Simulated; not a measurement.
# Fe2Cr4O8, r2SCAN: a self-consistent calculation at fixed positions

Program: an electronic-structure code (development build), plane waves with its own PAW datasets. The cell is strained, with displaced atoms. It was generated, and needn't be a real material.

## Input

Lengths are in Å, energies in eV and positions fractional. Keys for the starting density, mixing and convergence are left out.

```yaml
crystal:
  lattice:
    - [2.879587, -0.035249, -0.094796]
    - [1.497967, -5.006807, -0.015496]
    - [0.320536, 0.065361, -9.829732]
  atoms:
    - { symbol: Fe, position: [0.101733, 0.770615, 0.750623] }
    - { symbol: Fe, position: [0.888129, 0.229295, 0.246811] }
    - { symbol: Cr, position: [0.363089, 0.272015, 0.932659] }
    - { symbol: Cr, position: [0.647506, 0.740833, 0.427671] }
    - { symbol: Cr, position: [0.628531, 0.74209, 0.06886] }
    - { symbol: Cr, position: [0.365828, 0.265543, 0.57227] }
    - { symbol: O, position: [0.988247, 0.006417, 0.998632] }
    - { symbol: O, position: [0.005329, 0.999009, 0.50137] }
    - { symbol: O, position: [0.460995, 0.073538, 0.748931] }
    - { symbol: O, position: [0.519015, 0.935672, 0.253272] }
    - { symbol: O, position: [0.261972, 0.475964, 0.384933] }
    - { symbol: O, position: [0.738169, 0.533064, 0.89123] }
    - { symbol: O, position: [0.734751, 0.534661, 0.614459] }
    - { symbol: O, position: [0.272378, 0.468953, 0.111029] }
kpoints:
  mp_grid: { grid: [7, 4, 2], shift: [0.5, 0.0, 0.0] }
magnetization:
  spin_polarized: false
scf:
  occupations: { method: fermi_dirac }
  lower_state_search: "off"
hamiltonian:
  pseudopotentials: { kind: paw }
  xc: r2scan
basis:
  ecutwfc: 500
```

## Result

- Free energy: -27044.1820 eV per cell, -1931.7273 eV per atom (its zero depends on the PAW datasets)
- Energy extrapolated to zero smearing: -27043.7536 eV per cell
- Valence electrons: 136
- k-points at the start of the run: 30
- Spin: not polarised

Electrons near each atom are the smooth valence density's integral over a sphere (radii in Å: Fe 1.40, Cr 1.40, O 0.95). The spheres may overlap, only waves up to 11 Å⁻¹ are summed, and the values aren't ionic charges.

| Atom | Electrons |
|---|---|
| Fe 1 | 15.30 |
| Fe 2 | 15.34 |
| Cr 3 | 13.87 |
| Cr 4 | 13.86 |
| Cr 5 | 13.76 |
| Cr 6 | 13.77 |
| O 7 | 5.71 |
| O 8 | 5.71 |
| O 9 | 5.68 |
| O 10 | 5.69 |
| O 11 | 5.70 |
| O 12 | 5.72 |
| O 13 | 5.70 |
| O 14 | 5.71 |

Long-wave Fourier components of the smooth valence density, as the integral over the cell of the density times exp(-iG·r), in electrons:

| h k l | d, Å | Re | Im |
|---|---|---|---|
| 0 0 1 | 9.813 | 0.74 | -0.09 |
| 0 1 0 | 4.988 | -1.00 | 0.09 |
| 0 0 2 | 4.907 | 5.45 | -0.46 |
| 0 1 -1 | 4.472 | 4.89 | -0.15 |
| 0 1 1 | 4.421 | -6.19 | -1.19 |
| 0 1 -2 | 3.523 | -6.07 | 0.39 |
| 0 1 2 | 3.473 | -9.09 | -0.16 |
| 0 0 3 | 3.271 | 1.79 | 0.27 |
| 1 1 0 | 2.780 | -10.3 | 1.38 |
| 0 1 -3 | 2.753 | -49.5 | 1.12 |
| 1 0 0 | 2.744 | -7.30 | 0.37 |
| 1 1 1 | 2.718 | -15.9 | -0.66 |
| 0 1 3 | 2.718 | 47.8 | -0.48 |
| 1 0 1 | 2.690 | 14.5 | 0.59 |

This state isn't known to be the ground state. Spin polarisation was switched off, and a magnetic state may lie much lower.
